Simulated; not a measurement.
# Ir3Zr, r2SCAN: a self-consistent calculation at fixed positions

Program: an electronic-structure code (development build), plane waves with its own PAW datasets. The cell matches entry 1523584 of the Crystallography Open Database, at 1.040 times its volume per atom.

## Input

Lengths are in Å, energies in eV and positions fractional. Keys for the starting density, mixing and convergence are left out.

```yaml
crystal:
  lattice:
    - [3.99138342, 0.0, 0.0]
    - [0.0, 3.99138342, 0.0]
    - [0.0, 0.0, 3.99138342]
  atoms:
    - { symbol: Ir, position: [0.0, 0.5, 0.5] }
    - { symbol: Ir, position: [0.5, 0.0, 0.5] }
    - { symbol: Ir, position: [0.5, 0.5, 0.0] }
    - { symbol: Zr, position: [0.0, 0.0, 0.0] }
kpoints:
  mp_grid: { grid: [5, 5, 5], shift: [0.5, 0.5, 0.5] }
magnetization:
  spin_polarized: false
scf:
  occupations: { method: fermi_dirac, width: 0.0285 }
  lower_state_search: "off"
hamiltonian:
  pseudopotentials: { kind: paw }
  xc: r2scan
basis:
  ecutwfc: 500
```

## Result

- Free energy: -40044.3071 eV per cell, -10011.0768 eV per atom (its zero depends on the PAW datasets)
- Energy extrapolated to zero smearing: -40044.2995 eV per cell
- Valence electrons: 63
- k-points at the start of the run: 10
- Spin: not polarised

Electrons near each atom are the smooth valence density's integral over a sphere (radii in Å: Ir 1.40, Zr 1.40). The spheres may overlap, only waves up to 11 Å⁻¹ are summed, and the values aren't ionic charges.

| Atom | Electrons |
|---|---|
| Ir 1 | 16.08 |
| Ir 2 | 16.08 |
| Ir 3 | 16.08 |
| Zr 4 | 10.25 |

Long-wave Fourier components of the smooth valence density, as its integral over the cell times exp(-iG·r), in electrons:

| h k l | d, Å | Re | Im |
|---|---|---|---|
| 0 0 1 | 3.991 | -4.62 | 0.00 |
| 0 1 0 | 3.991 | -4.62 | 0.00 |
| 1 0 0 | 3.991 | -4.62 | 0.00 |
| 0 1 1 | 2.822 | -3.89 | 0.00 |
| 0 1 -1 | 2.822 | -3.89 | 0.00 |
| 1 0 1 | 2.822 | -3.89 | 0.00 |
| 1 0 -1 | 2.822 | -3.89 | 0.00 |
| 1 1 0 | 2.822 | -3.89 | 0.00 |
| 1 -1 0 | 2.822 | -3.89 | 0.00 |
| 1 1 1 | 2.304 | 25.5 | 0.00 |
| 1 1 -1 | 2.304 | 25.5 | 0.00 |
| 1 -1 1 | 2.304 | 25.5 | 0.00 |
| 1 -1 -1 | 2.304 | 25.5 | 0.00 |
| 0 0 2 | 1.996 | 20.0 | 0.00 |

This state isn't known to be the ground state.
